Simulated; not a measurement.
# NaKSn2Sb2, r2SCAN with spin-orbit coupling: a self-consistent calculation at fixed positions

Program: an electronic-structure code (development build), plane waves with its own PAW datasets. The cell is a crystal's, with a point defect. It was generated, and needn't be a real material.

## Input

Lengths are in Å, energies in eV and positions fractional. Keys for the starting density, mixing and convergence are left out.

```yaml
crystal:
  lattice:
    - [2.211288, 3.619693, 0.061536]
    - [-2.232083, 3.631698, 0.049279]
    - [0.037029, 0.193275, 12.96801]
  atoms:
    - { symbol: Na, position: [0.357179, 0.306815, 0.701735] }
    - { symbol: K, position: [0.643377, 0.680507, 0.203585] }
    - { symbol: Sn, position: [0.002664, 0.987304, 0.001852] }
    - { symbol: Sn, position: [0.027085, 0.975793, 0.498242] }
    - { symbol: Sb, position: [0.385495, 0.292359, 0.388315] }
    - { symbol: Sb, position: [0.647666, 0.656645, 0.892176] }
kpoints:
  mp_grid: { grid: [5, 5, 2], shift: [0.5, 0.0, 0.0] }
magnetization:
  noncollinear: true
  spin_orbit: true
scf:
  occupations: { method: cold, width: 0.0441 }
hamiltonian:
  pseudopotentials: { kind: paw_fr }
  xc: r2scan
basis:
  ecutwfc: 500
```

## Result

- Free energy: -28066.0553 eV per cell, -4677.6759 eV per atom (its zero depends on the PAW datasets)
- Energy extrapolated to zero smearing: -28066.0553 eV per cell
- Valence electrons: 76
- k-points at the start of the run: 26
- Spin: spinor wavefunctions, with every site's spin moment under 0.01 μB

Electrons near each atom are the smooth valence density's integral over a sphere (radii in Å: Na 1.40, K 1.40, Sn 1.40, Sb 1.40). The spheres may overlap, only waves up to 11 Å⁻¹ are summed, and the values aren't ionic charges.

| Atom | Electrons |
|---|---|
| Na 1 | 8.12 |
| K 2 | 7.85 |
| Sn 3 | 12.24 |
| Sn 4 | 12.22 |
| Sb 5 | 13.19 |
| Sb 6 | 13.15 |

Long-wave Fourier components of the smooth valence density, as its integral over the cell times exp(-iG·r), in electrons:

| h k l | d, Å | Re | Im |
|---|---|---|---|
| 0 0 1 | 12.963 | 0.09 | -0.46 |
| 0 0 2 | 6.482 | 16.4 | 17.0 |
| 0 0 3 | 4.321 | 1.65 | -0.75 |
| 0 1 0 | 3.798 | 5.71 | -0.39 |
| 1 0 0 | 3.779 | -3.15 | -1.20 |
| 0 1 1 | 3.655 | -2.68 | 15.1 |
| 1 0 1 | 3.648 | 1.61 | 16.3 |
| 0 1 -1 | 3.634 | -1.84 | 19.1 |
| 1 1 0 | 3.624 | 4.75 | 0.88 |
| 1 0 -1 | 3.608 | 1.44 | 15.8 |
| 1 1 1 | 3.518 | 2.26 | -17.3 |
| 1 1 -1 | 3.463 | -0.07 | -16.2 |
| 1 0 2 | 3.294 | 19.5 | -8.80 |
| 0 1 2 | 3.292 | 20.2 | -1.81 |

This state isn't known to be the ground state.
